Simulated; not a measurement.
# FeI2, PBE: a self-consistent calculation at fixed positions

Program: an electronic-structure code (development build), plane waves with its own PAW datasets. The cell matches entry 9009103 of the Crystallography Open Database, at 1.004 times its volume per atom.

## Input

Lengths are in Å, energies in eV and positions fractional. Keys for the starting density, mixing and convergence are left out.

```yaml
crystal:
  lattice:
    - [2.022791, 3.503574, 0.0]
    - [-2.022791, 3.503574, 0.0]
    - [0.0, 0.0, 6.759326]
  atoms:
    - { symbol: Fe, position: [0.0, 0.0, 0.0] }
    - { symbol: I, position: [0.33333, 0.33334, 0.25] }
    - { symbol: I, position: [0.66667, 0.66666, 0.75] }
kpoints:
  mp_grid: { grid: [5, 5, 3], shift: [0.0, 0.0, 0.0] }
magnetization:
  spin_polarized: false
scf:
  occupations: { method: fermi_dirac }
  lower_state_search: "off"
hamiltonian:
  pseudopotentials: { kind: paw }
  xc: pbe
basis:
  ecutwfc: 420
```

## Result

- Free energy: -19505.2769 eV per cell, -6501.7590 eV per atom (its zero depends on the PAW datasets)
- Energy extrapolated to zero smearing: -19505.2041 eV per cell
- Valence electrons: 50
- k-points at the start of the run: 12
- Spin: not polarised

Electrons near each atom are the smooth valence density's integral over a sphere (radii in Å: Fe 1.40, I 1.40). The spheres may overlap, only waves up to 11 Å⁻¹ are summed, and the values aren't ionic charges.

| Atom | Electrons |
|---|---|
| Fe 1 | 15.11 |
| I 2 | 15.03 |
| I 3 | 15.03 |

Long-wave Fourier components of the smooth valence density, as its integral over the cell times exp(-iG·r), in electrons:

| h k l | d, Å | Re | Im |
|---|---|---|---|
| 0 0 1 | 6.759 | 14.8 | 0.00 |
| 1 1 0 | 3.504 | 0.95 | 0.00 |
| 0 1 0 | 3.504 | 0.95 | 0.00 |
| 1 0 0 | 3.504 | 0.95 | 0.00 |
| 0 0 2 | 3.380 | -10.0 | 0.00 |
| 1 1 1 | 3.111 | 29.6 | 0.00 |
| 1 1 -1 | 3.111 | -6.40 | 0.00 |
| 0 1 1 | 3.111 | -6.40 | 0.00 |
| 0 1 -1 | 3.111 | 29.6 | 0.00 |
| 1 0 1 | 3.111 | -6.40 | 0.00 |
| 1 0 -1 | 3.111 | 29.6 | 0.00 |
| 1 1 2 | 2.432 | 18.1 | 0.00 |
| 1 1 -2 | 2.432 | 18.1 | 0.00 |
| 0 1 2 | 2.432 | 18.1 | 0.00 |

This state isn't known to be the ground state.
